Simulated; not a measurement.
# O6Nd2Al2, PBE: a self-consistent calculation at fixed positions

Program: an electronic-structure code (development build), plane waves with its own PAW datasets. The cell is disordered. It was generated, and needn't be a real material.

## Input

Lengths are in Å, energies in eV and positions fractional. Keys for the starting density, mixing and convergence are left out.

```yaml
crystal:
  lattice:
    - [4.601041, 1.049338, 0.438559]
    - [0.039243, 4.887664, 0.560971]
    - [-0.469421, 0.795859, 5.083612]
  atoms:
    - { symbol: O, position: [0.158228, 0.4726, 0.959886] }
    - { symbol: O, position: [0.277587, 0.686829, 0.690991] }
    - { symbol: O, position: [0.176438, 0.434693, 0.593868] }
    - { symbol: O, position: [0.435998, 0.000563, 0.255219] }
    - { symbol: O, position: [0.2572, 0.163567, 0.464132] }
    - { symbol: O, position: [0.960528, 0.221567, 0.703716] }
    - { symbol: Nd, position: [0.75174, 0.798693, 0.65579] }
    - { symbol: Nd, position: [0.749392, 0.407285, 0.250286] }
    - { symbol: Al, position: [0.274814, 0.850837, 0.99559] }
    - { symbol: Al, position: [0.537481, 0.304605, 0.804269] }
kpoints:
  mp_grid: { grid: [4, 4, 4], shift: [0.5, 0.5, 0.0] }
magnetization:
  spin_polarized: false
scf:
  occupations: { method: fermi_dirac }
  lower_state_search: "off"
hamiltonian:
  pseudopotentials: { kind: paw }
  xc: pbe
basis:
  ecutwfc: 420
```

## Result

- Free energy: -19124.1391 eV per cell, -1912.4139 eV per atom (its zero depends on the PAW datasets)
- Energy extrapolated to zero smearing: -19123.6898 eV per cell
- Valence electrons: 70
- k-points at the start of the run: 32
- Spin: not polarised

Electrons near each atom are the smooth valence density's integral over a sphere (radii in Å: O 0.95, Nd 1.40, Al 1.40). The spheres may overlap, only waves up to 11 Å⁻¹ are summed, and the values aren't ionic charges.

| Atom | Electrons |
|---|---|
| O 1 | 5.70 |
| O 2 | 5.81 |
| O 3 | 5.78 |
| O 4 | 5.63 |
| O 5 | 5.63 |
| O 6 | 5.68 |
| Nd 7 | 11.92 |
| Nd 8 | 11.79 |
| Al 9 | 2.64 |
| Al 10 | 3.12 |

Long-wave Fourier components of the smooth valence density, as its integral over the cell times exp(-iG·r), in electrons:

| h k l | d, Å | Re | Im |
|---|---|---|---|
| 0 0 1 | 4.981 | -11.5 | 7.78 |
| 0 1 0 | 4.609 | -7.92 | -3.98 |
| 1 0 0 | 4.601 | 2.53 | -1.63 |
| 0 1 1 | 3.940 | -14.3 | -0.53 |
| 1 1 0 | 3.728 | -11.2 | -5.19 |
| 1 0 -1 | 3.428 | -5.05 | -8.40 |
| 1 0 1 | 3.334 | 4.17 | 9.76 |
| 1 1 1 | 3.302 | -4.10 | 1.30 |
| 0 1 -1 | 3.011 | 3.95 | 2.71 |
| 1 -1 0 | 2.928 | -4.15 | 6.80 |
| 1 -1 -1 | 2.757 | 10.7 | -7.25 |
| 1 1 -1 | 2.744 | 12.7 | 2.25 |
| 0 0 2 | 2.490 | -8.36 | -8.88 |
| 0 1 2 | 2.482 | 2.58 | -0.72 |

This state isn't known to be the ground state.
